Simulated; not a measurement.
# Cs2H4Nd, PBE: a self-consistent calculation at fixed positions

Program: an electronic-structure code (development build), plane waves with its own PAW datasets. The cell is a known structure type with other elements put in, at an estimated volume. It was generated, and needn't be a real material.

## Input

Lengths are in Å, energies in eV and positions fractional. Keys for the starting density, mixing and convergence are left out.

```yaml
crystal:
  lattice:
    - [0.0, 4.47721871, 0.0]
    - [4.47721871, 0.0, 0.0]
    - [2.23860936, 2.23860936, -7.64246172]
  atoms:
    - { symbol: Cs, position: [0.358, 0.358, 0.284] }
    - { symbol: Cs, position: [0.642, 0.642, 0.716] }
    - { symbol: H, position: [0.5, 0.0, 0.0] }
    - { symbol: H, position: [0.0, 0.5, 0.0] }
    - { symbol: Nd, position: [0.0, 0.0, 0.0] }
    - { symbol: H, position: [0.137, 0.137, 0.726] }
    - { symbol: H, position: [0.863, 0.863, 0.274] }
kpoints:
  mp_grid: { grid: [4, 4, 3], shift: [0.0, 0.0, 0.5] }
magnetization:
  spin_polarized: true
scf:
  occupations: { method: methfessel_paxton, width: 0.0251 }
hamiltonian:
  pseudopotentials: { kind: paw }
  xc: pbe
basis:
  ecutwfc: 420
```

## Result

- Free energy: -18737.0113 eV per cell, -2676.7159 eV per atom (its zero depends on the PAW datasets)
- Energy extrapolated to zero smearing: -18737.0111 eV per cell
- Valence electrons: 36
- k-points at the start of the run: 26 (the crystal's symmetry wasn't imposed)
- Spin: collinear
- Total spin moment of the cell: about 3.8 μB

Electrons near each atom are the smooth valence density's integral over a sphere (radii in Å: Cs 1.40, H 0.66, Nd 1.40). The spheres may overlap, only waves up to 11 Å⁻¹ are summed, and the values aren't ionic charges. The spin moments are the program's own, from other spheres that don't overlap.

| Atom | Electrons | Spin moment, μB |
|---|---|---|
| Cs 1 | 6.70 | 0.02 |
| Cs 2 | 6.70 | 0.02 |
| H 3 | 0.68 | 0.00 |
| H 4 | 0.68 | 0.00 |
| Nd 5 | 11.66 | 3.07 |
| H 6 | 0.66 | 0.00 |
| H 7 | 0.66 | 0.00 |

Long-wave Fourier components of the smooth valence density, as its integral over the cell times exp(-iG·r), in electrons:

| h k l | d, Å | Re | Im |
|---|---|---|---|
| 0 0 1 | 7.643 | 10.8 | 0.00 |
| 0 1 1 | 4.297 | 4.25 | 0.00 |
| 1 0 1 | 4.297 | 4.25 | 0.00 |
| 0 1 0 | 4.297 | 4.26 | 0.00 |
| 1 0 0 | 4.297 | 4.26 | 0.00 |
| 0 0 2 | 3.821 | 0.46 | 0.00 |
| 0 1 2 | 3.363 | 12.5 | 0.00 |
| 1 0 2 | 3.363 | 12.5 | 0.00 |
| 0 1 -1 | 3.363 | 12.5 | 0.00 |
| 1 0 -1 | 3.363 | 12.5 | 0.00 |
| 1 1 1 | 3.166 | 13.8 | 0.00 |
| 1 -1 0 | 3.166 | 13.8 | 0.00 |
| 1 1 2 | 2.925 | 3.32 | 0.00 |
| 1 -1 1 | 2.925 | 3.32 | 0.00 |

This state isn't known to be the ground state. An open f shell has many self-consistent states, and a run often ends in a higher one.
